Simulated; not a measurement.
# Lu4Ba3O9, PBE: a self-consistent calculation at fixed positions

Program: an electronic-structure code (development build), plane waves with its own PAW datasets. The cell is a slab in vacuum. It was generated, and needn't be a real material.

## Input

Lengths are in Å, energies in eV and positions fractional. Keys for the starting density, mixing and convergence are left out.

```yaml
crystal:
  lattice:
    - [8.954773, 0.0, 0.0]
    - [-1.768995, -5.759359, 0.0]
    - [0.0, 0.0, 21.89385872]
  atoms:
    - { symbol: Lu, position: [0.19087, 0.841061, 0.61176328] }
    - { symbol: Ba, position: [0.938755, 0.230206, 0.50845518] }
    - { symbol: Lu, position: [0.55911, 0.048332, 0.47836975] }
    - { symbol: Ba, position: [0.434167, 0.469952, 0.55073109] }
    - { symbol: Lu, position: [0.169643, 0.843247, 0.44808677] }
    - { symbol: Lu, position: [0.848936, 0.676472, 0.58268377] }
    - { symbol: Ba, position: [0.750789, 0.640168, 0.41323483] }
    - { symbol: O, position: [0.683672, 0.310358, 0.54287567] }
    - { symbol: O, position: [0.756047, 0.209066, 0.41581879] }
    - { symbol: O, position: [0.705257, 0.821999, 0.51918773] }
    - { symbol: O, position: [0.337154, 0.865065, 0.53653903] }
    - { symbol: O, position: [0.388647, 0.216531, 0.44255771] }
    - { symbol: O, position: [0.40132, 0.763585, 0.41572871] }
    - { symbol: O, position: [0.034318, 0.716723, 0.52175194] }
    - { symbol: O, position: [0.09236, 0.097938, 0.41064849] }
    - { symbol: O, position: [0.098482, 0.579268, 0.38823673] }
kpoints:
  mp_grid: { grid: [2, 3, 1], shift: [0.5, 0.5, 0.0] }
magnetization:
  spin_polarized: false
scf:
  occupations: { method: gaussian, width: 0.0109 }
  lower_state_search: "off"
hamiltonian:
  pseudopotentials: { kind: paw }
  xc: pbe
efield:
  axis: 3
  dipole_correction: true
basis:
  ecutwfc: 420
```

## Result

- Free energy: -81891.2212 eV per cell, -5118.2013 eV per atom (its zero depends on the PAW datasets)
- Energy extrapolated to zero smearing: -81891.2188 eV per cell
- Valence electrons: 184
- k-points at the start of the run: 3
- Spin: not polarised

Electrons near each atom are the smooth valence density's integral over a sphere (radii in Å: Lu 1.40, Ba 1.40, O 0.95). The spheres may overlap, only waves up to 11 Å⁻¹ are summed, and the values aren't ionic charges.

| Atom | Electrons |
|---|---|
| Lu 1 | 22.92 |
| Ba 2 | 7.43 |
| Lu 3 | 23.11 |
| Ba 4 | 7.37 |
| Lu 5 | 23.47 |
| Lu 6 | 22.99 |
| Ba 7 | 7.33 |
| O 8 | 5.62 |
| O 9 | 5.53 |
| O 10 | 5.63 |
| O 11 | 5.65 |
| O 12 | 5.46 |
| O 13 | 5.40 |
| O 14 | 5.73 |
| O 15 | 5.45 |
| O 16 | 5.41 |

Long-wave Fourier components of the smooth valence density, as its integral over the cell times exp(-iG·r), in electrons:

| h k l | d, Å | Re | Im |
|---|---|---|---|
| 0 0 1 | 21.894 | -165 | 4.52 |
| 0 0 2 | 10.947 | 115 | -4.59 |
| 1 0 0 | 8.560 | 11.2 | -10.0 |
| 1 0 1 | 7.972 | -7.04 | 13.2 |
| 1 0 -1 | 7.972 | -5.65 | -0.80 |
| 0 0 3 | 7.298 | -52.7 | -1.07 |
| 1 0 2 | 6.743 | -0.98 | -8.56 |
| 1 0 -2 | 6.743 | -10.6 | 14.5 |
| 0 1 0 | 5.759 | 30.6 | 50.1 |
| 1 -1 0 | 5.600 | -38.5 | -55.2 |
| 0 1 1 | 5.570 | -45.2 | -45.5 |
| 0 1 -1 | 5.570 | -13.2 | -37.7 |
| 1 0 3 | 5.554 | 6.25 | 0.09 |
| 1 0 -3 | 5.554 | 32.4 | -24.4 |

This state isn't known to be the ground state.
